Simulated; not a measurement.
# Al4Au4, a composed functional: a self-consistent calculation at fixed positions

Program: an electronic-structure code (development build), plane waves with its own PAW datasets. The cell matches entry 1523318 of the Crystallography Open Database, at 1.020 times its volume per atom.

## Input

Lengths are in Å, energies in eV and positions fractional. Keys for the starting density, mixing and convergence are left out.

```yaml
crystal:
  lattice:
    - [6.441172, 0.0, 0.0]
    - [0.0, 3.350118, 0.0]
    - [-0.34872, 0.0, 6.356729]
  atoms:
    - { symbol: Al, position: [0.318, 0.25, 0.9211] }
    - { symbol: Al, position: [0.682, 0.75, 0.0789] }
    - { symbol: Au, position: [0.4737, 0.25, 0.3092] }
    - { symbol: Au, position: [0.5263, 0.75, 0.6908] }
    - { symbol: Au, position: [0.0076, 0.25, 0.1871] }
    - { symbol: Au, position: [0.9924, 0.75, 0.8129] }
    - { symbol: Al, position: [0.8215, 0.25, 0.5492] }
    - { symbol: Al, position: [0.1785, 0.75, 0.4508] }
kpoints:
  mp_grid: { grid: [2, 4, 2], shift: [0, 0, 0] }
magnetization:
  spin_polarized: false
scf:
  occupations: { method: fermi_dirac }
hamiltonian:
  pseudopotentials: { kind: paw }
  xc:
    exchange: pbe
    correlation: pbe
    exx: { coeff: 0.176, omega: 0.121 }
basis:
  ecutwfc: 420
```

## Result

The hybrid ran on the mesh above. Its free energy and density were then corrected to a 3×5×3 mesh, by adding the change that a PBE run showed between the two meshes.

- Free energy: -54759.7394 eV per cell, -6844.9674 eV per atom (its zero depends on the PAW datasets)
- Valence electrons: 88
- k-points at the start of the run: 12
- Spin: not polarised

Electrons near each atom are the smooth valence density's integral over a sphere (radii in Å: Al 1.40, Au 1.40). The spheres may overlap, only waves up to 11 Å⁻¹ are summed, and the values aren't ionic charges.

| Atom | Electrons |
|---|---|
| Al 1 | 2.13 |
| Al 2 | 2.13 |
| Au 3 | 18.03 |
| Au 4 | 18.03 |
| Au 5 | 18.04 |
| Au 6 | 18.04 |
| Al 7 | 2.22 |
| Al 8 | 2.22 |

Long-wave Fourier components of the smooth valence density, as its integral over the cell times exp(-iG·r), in electrons:

| h k l | d, Å | Re | Im |
|---|---|---|---|
| 1 0 0 | 6.431 | 0.50 | 0.00 |
| 0 0 1 | 6.357 | 0.43 | 0.00 |
| 1 0 -1 | 4.650 | 26.1 | 0.00 |
| 1 0 1 | 4.402 | 14.6 | 0.00 |
| 2 0 0 | 3.216 | 46.6 | 0.00 |
| 0 0 2 | 3.178 | -33.9 | 0.00 |
| 1 1 0 | 2.971 | -4.87 | 0.00 |
| 1 -1 0 | 2.971 | 4.87 | 0.00 |
| 0 1 1 | 2.964 | -42.3 | 0.00 |
| 0 1 -1 | 2.964 | 42.3 | 0.00 |
| 2 0 -1 | 2.935 | -3.52 | 0.00 |
| 1 0 -2 | 2.913 | -2.12 | 0.00 |
| 2 0 1 | 2.808 | 5.15 | 0.00 |
| 1 0 2 | 2.789 | 2.99 | 0.00 |

This state isn't known to be the ground state.
